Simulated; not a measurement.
# Ni2La2, PBE: a self-consistent calculation at fixed positions

Program: an electronic-structure code (development build), plane waves with its own PAW datasets. The cell is a known structure type with other elements put in, at an estimated volume. It was generated, and needn't be a real material.

## Input

Lengths are in Å, energies in eV and positions fractional. Keys for the starting density, mixing and convergence are left out.

```yaml
crystal:
  lattice:
    - [3.93422, 0.0, 0.0]
    - [1.96711, -5.413955, 0.0]
    - [0.0, 0.0, -4.487066]
  atoms:
    - { symbol: Ni, position: [0.0724, 0.8552, 0.25] }
    - { symbol: Ni, position: [0.9276, 0.1448, 0.75] }
    - { symbol: La, position: [0.36178, 0.27644, 0.25] }
    - { symbol: La, position: [0.63822, 0.72356, 0.75] }
kpoints:
  mp_grid: { grid: [5, 4, 4], shift: [0.0, 0.5, 0.5] }
magnetization:
  spin_polarized: false
scf:
  occupations: { method: fermi_dirac }
  lower_state_search: "off"
hamiltonian:
  pseudopotentials: { kind: paw }
  xc: pbe
basis:
  ecutwfc: 420
```

## Result

- Free energy: -24180.9737 eV per cell, -6045.2434 eV per atom (its zero depends on the PAW datasets)
- Energy extrapolated to zero smearing: -24180.9231 eV per cell
- Valence electrons: 58
- k-points at the start of the run: 20
- Spin: not polarised

Electrons near each atom are the smooth valence density's integral over a sphere (radii in Å: Ni 1.38, La 1.40). The spheres may overlap, only waves up to 11 Å⁻¹ are summed, and the values aren't ionic charges.

| Atom | Electrons |
|---|---|
| Ni 1 | 17.47 |
| Ni 2 | 17.47 |
| La 3 | 8.27 |
| La 4 | 8.27 |

Long-wave Fourier components of the smooth valence density, as its integral over the cell times exp(-iG·r), in electrons:

| h k l | d, Å | Re | Im |
|---|---|---|---|
| 0 1 0 | 5.414 | 17.7 | 0.00 |
| 1 0 0 | 3.698 | 19.7 | 0.00 |
| 1 1 0 | 3.698 | 19.7 | 0.00 |
| 0 1 1 | 3.455 | 13.2 | 0.00 |
| 0 1 -1 | 3.455 | -13.2 | 0.00 |
| 1 0 1 | 2.854 | -17.3 | 0.00 |
| 1 0 -1 | 2.854 | 17.3 | 0.00 |
| 1 1 1 | 2.854 | 17.3 | 0.00 |
| 1 1 -1 | 2.854 | -17.3 | 0.00 |
| 0 2 0 | 2.707 | -12.7 | 0.00 |
| 1 2 0 | 2.660 | 10.7 | 0.00 |
| 1 -1 0 | 2.660 | 10.7 | 0.00 |
| 0 2 1 | 2.318 | 24.1 | 0.00 |
| 0 2 -1 | 2.318 | -24.1 | 0.00 |

This state isn't known to be the ground state.
